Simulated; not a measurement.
# IN2P, r2SCAN with spin-orbit coupling: a self-consistent calculation at fixed positions

Program: an electronic-structure code (development build), plane waves with its own PAW datasets. The cell is a known structure type with other elements put in, then strained and with its atoms displaced. It was generated, and needn't be a real material.

## Input

Lengths are in Å, energies in eV and positions fractional. Keys for the starting density, mixing and convergence are left out.

```yaml
crystal:
  lattice:
    - [3.400301, 0.029806, -0.003656]
    - [-1.674337, 2.892218, -0.036084]
    - [-0.024225, -2.022081, 6.62206]
  atoms:
    - { symbol: I, position: [0.005347, 0.026998, 0.004581] }
    - { symbol: "N", position: [0.208974, 0.467024, 0.687293] }
    - { symbol: "N", position: [0.77267, 0.562977, 0.341354] }
    - { symbol: P, position: [0.521818, 0.023625, 0.507936] }
kpoints:
  mp_grid: { grid: [6, 6, 3], shift: [0.0, 0.5, 0.0] }
magnetization:
  noncollinear: true
  spin_orbit: true
scf:
  occupations: { method: fermi_dirac }
hamiltonian:
  pseudopotentials: { kind: paw_fr }
  xc: r2scan
basis:
  ecutwfc: 500
```

## Result

- Free energy: -9037.4799 eV per cell, -2259.3700 eV per atom (its zero depends on the PAW datasets)
- Energy extrapolated to zero smearing: -9037.4305 eV per cell
- Valence electrons: 32
- k-points at the start of the run: 54
- Spin: spinor wavefunctions, with every site's spin moment under 0.01 μB

Electrons near each atom are the smooth valence density's integral over a sphere (radii in Å: I 1.40, N 1.02, P 1.39). The spheres may overlap, only waves up to 11 Å⁻¹ are summed, and the values aren't ionic charges.

| Atom | Electrons |
|---|---|
| I 1 | 14.88 |
| N 2 | 4.42 |
| N 3 | 4.45 |
| P 4 | 4.13 |

Long-wave Fourier components of the smooth valence density, as its integral over the cell times exp(-iG·r), in electrons:

| h k l | d, Å | Re | Im |
|---|---|---|---|
| 0 0 1 | 6.595 | 6.77 | 0.15 |
| 0 0 2 | 3.298 | 8.72 | -0.11 |
| 1 0 0 | 2.919 | 9.59 | -0.07 |
| 0 1 -1 | 2.886 | 9.32 | -1.25 |
| 1 -1 0 | 2.877 | 8.79 | 1.36 |
| 1 0 -1 | 2.845 | 4.90 | -1.05 |
| 1 -1 1 | 2.803 | 4.92 | 0.61 |
| 0 1 0 | 2.769 | 4.59 | -1.20 |
| 0 1 -2 | 2.534 | 13.8 | -0.61 |
| 1 0 1 | 2.522 | 13.8 | -0.84 |
| 1 -1 -1 | 2.497 | 13.7 | 2.55 |
| 1 0 -2 | 2.386 | 10.7 | 1.05 |
| 1 -1 2 | 2.358 | 11.0 | 0.59 |
| 0 1 1 | 2.314 | 10.4 | -2.02 |

This state isn't known to be the ground state.
